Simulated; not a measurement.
# NaScO2, a composed functional: a self-consistent calculation at fixed positions

Program: an electronic-structure code (development build), plane waves with its own PAW datasets. The cell matches entry 1537430 of the Crystallography Open Database, at 0.979 times its volume per atom.

## Input

Lengths are in Å, energies in eV and positions fractional. Keys for the starting density, mixing and convergence are left out.

```yaml
crystal:
  lattice:
    - [3.144158, 0.0, 0.0]
    - [-1.572079, 2.722925, 0.0]
    - [0.0, -1.81528, 5.385916]
  atoms:
    - { symbol: Na, position: [0.5, 0.0, 0.5] }
    - { symbol: Sc, position: [0.0, 0.0, 0.0] }
    - { symbol: O, position: [0.262, 0.524, 0.786] }
    - { symbol: O, position: [0.738, 0.476, 0.214] }
kpoints:
  mp_grid: { grid: [5, 5, 2], shift: [0, 0, 0] }
magnetization:
  spin_polarized: false
scf:
  occupations: { method: fermi_dirac }
hamiltonian:
  pseudopotentials: { kind: paw }
  xc:
    exchange: pbe
    correlation: pbe
    exx: { coeff: 0.264, omega: 0.266 }
basis:
  ecutwfc: 420
```

## Result

The hybrid ran on the mesh above. Its free energy and density were then corrected to a 7×7×4 mesh, by adding the change that a PBE run showed between the two meshes.

- Free energy: -4763.6721 eV per cell, -1190.9180 eV per atom (its zero depends on the PAW datasets)
- Valence electrons: 32
- k-points at the start of the run: 18
- Spin: not polarised

Electrons near each atom are the smooth valence density's integral over a sphere (radii in Å: Na 1.40, Sc 1.40, O 0.95). The spheres may overlap, only waves up to 11 Å⁻¹ are summed, and the values aren't ionic charges.

| Atom | Electrons |
|---|---|
| Na 1 | 8.51 |
| Sc 2 | 9.93 |
| O 3 | 5.76 |
| O 4 | 5.76 |

Long-wave Fourier components of the smooth valence density, as its integral over the cell times exp(-iG·r), in electrons:

| h k l | d, Å | Re | Im |
|---|---|---|---|
| 0 0 1 | 5.386 | 3.39 | 0.00 |
| 0 0 2 | 2.693 | 4.46 | 0.00 |
| 0 1 -1 | 2.685 | -1.36 | 0.00 |
| 1 0 0 | 2.685 | -1.36 | 0.00 |
| 1 -1 0 | 2.685 | -1.36 | 0.00 |
| 0 1 0 | 2.580 | 3.61 | 0.00 |
| 1 0 -1 | 2.580 | 3.61 | 0.00 |
| 1 -1 1 | 2.580 | 3.61 | 0.00 |
| 0 1 -2 | 2.258 | 17.4 | 0.00 |
| 1 0 1 | 2.258 | 17.4 | 0.00 |
| 1 -1 -1 | 2.258 | 17.4 | 0.00 |
| 1 0 -2 | 2.082 | -3.60 | 0.00 |
| 1 -1 2 | 2.082 | -3.60 | 0.00 |
| 0 1 1 | 2.082 | -3.60 | 0.00 |

This state isn't known to be the ground state.
